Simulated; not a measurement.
# Ce2Ag2Ge2Na4, a composed functional: a self-consistent calculation at fixed positions

Program: an electronic-structure code (development build), plane waves with its own PAW datasets. The cell is a stack of two films. It was generated, and needn't be a real material.

## Input

Lengths are in Å, energies in eV and positions fractional. Keys for the starting density, mixing and convergence are left out.

```yaml
crystal:
  lattice:
    - [6.933903, -0.049235, 0.009286]
    - [-0.029514, 4.168887, -0.0178]
    - [0.014068, -0.044986, 10.529318]
  atoms:
    - { symbol: Ce, position: [0.7511, 0.750454, 0.236048] }
    - { symbol: Ce, position: [0.248891, 0.734273, 0.218846] }
    - { symbol: Ag, position: [0.499203, 0.266049, 0.37932] }
    - { symbol: Ag, position: [0.999812, 0.260688, 0.078138] }
    - { symbol: Ge, position: [0.945889, 0.222008, 0.384105] }
    - { symbol: Ge, position: [0.449181, 0.237173, 0.072226] }
    - { symbol: Na, position: [0.092264, 0.269988, 0.643459] }
    - { symbol: Na, position: [0.097755, 0.778927, 0.884351] }
    - { symbol: Na, position: [0.616091, 0.801063, 0.548169] }
    - { symbol: Na, position: [0.604796, 0.306702, 0.809133] }
kpoints:
  mp_grid: { grid: [3, 4, 2], shift: [0.5, 0.0, 0.5] }
magnetization:
  spin_polarized: false
scf:
  occupations: { method: gaussian, width: 0.185 }
  lower_state_search: "off"
hamiltonian:
  pseudopotentials: { kind: paw }
  xc:
    exchange: { pbe: { weight: 1.0, kappa: 0.813, mu: 0.2182 } }
    correlation: pbe
basis:
  ecutwfc: 420
```

## Result

- Free energy: -42862.4119 eV per cell, -4286.2412 eV per atom (its zero depends on the PAW datasets)
- Energy extrapolated to zero smearing: -42862.2839 eV per cell
- Valence electrons: 126
- k-points at the start of the run: 12
- Spin: not polarised

Electrons near each atom are the smooth valence density's integral over a sphere (radii in Å: Ce 1.40, Ag 1.40, Ge 1.40, Na 1.40). The spheres may overlap, only waves up to 11 Å⁻¹ are summed, and the values aren't ionic charges.

| Atom | Electrons |
|---|---|
| Ce 1 | 9.35 |
| Ce 2 | 9.34 |
| Ag 3 | 18.07 |
| Ag 4 | 18.06 |
| Ge 5 | 12.80 |
| Ge 6 | 12.77 |
| Na 7 | 8.22 |
| Na 8 | 8.26 |
| Na 9 | 8.31 |
| Na 10 | 8.20 |

Long-wave Fourier components of the smooth valence density, as its integral over the cell times exp(-iG·r), in electrons:

| h k l | d, Å | Re | Im |
|---|---|---|---|
| 0 0 1 | 10.529 | 3.99 | -34.7 |
| 1 0 0 | 6.933 | 1.02 | 1.47 |
| 1 0 1 | 5.798 | 13.3 | -8.79 |
| 1 0 -1 | 5.784 | 10.3 | -14.4 |
| 0 0 2 | 5.264 | 2.83 | 1.63 |
| 1 0 2 | 4.198 | -6.86 | -10.6 |
| 1 0 -2 | 4.188 | 9.15 | 8.48 |
| 0 1 0 | 4.168 | -0.16 | -38.8 |
| 0 1 -1 | 3.887 | 8.92 | -0.41 |
| 0 1 1 | 3.865 | -13.2 | -2.62 |
| 1 -1 0 | 3.595 | 2.18 | 0.43 |
| 1 1 0 | 3.550 | 1.83 | 0.98 |
| 0 0 3 | 3.510 | 5.63 | -21.8 |
| 2 0 0 | 3.467 | 40.8 | -13.6 |

This state isn't known to be the ground state.
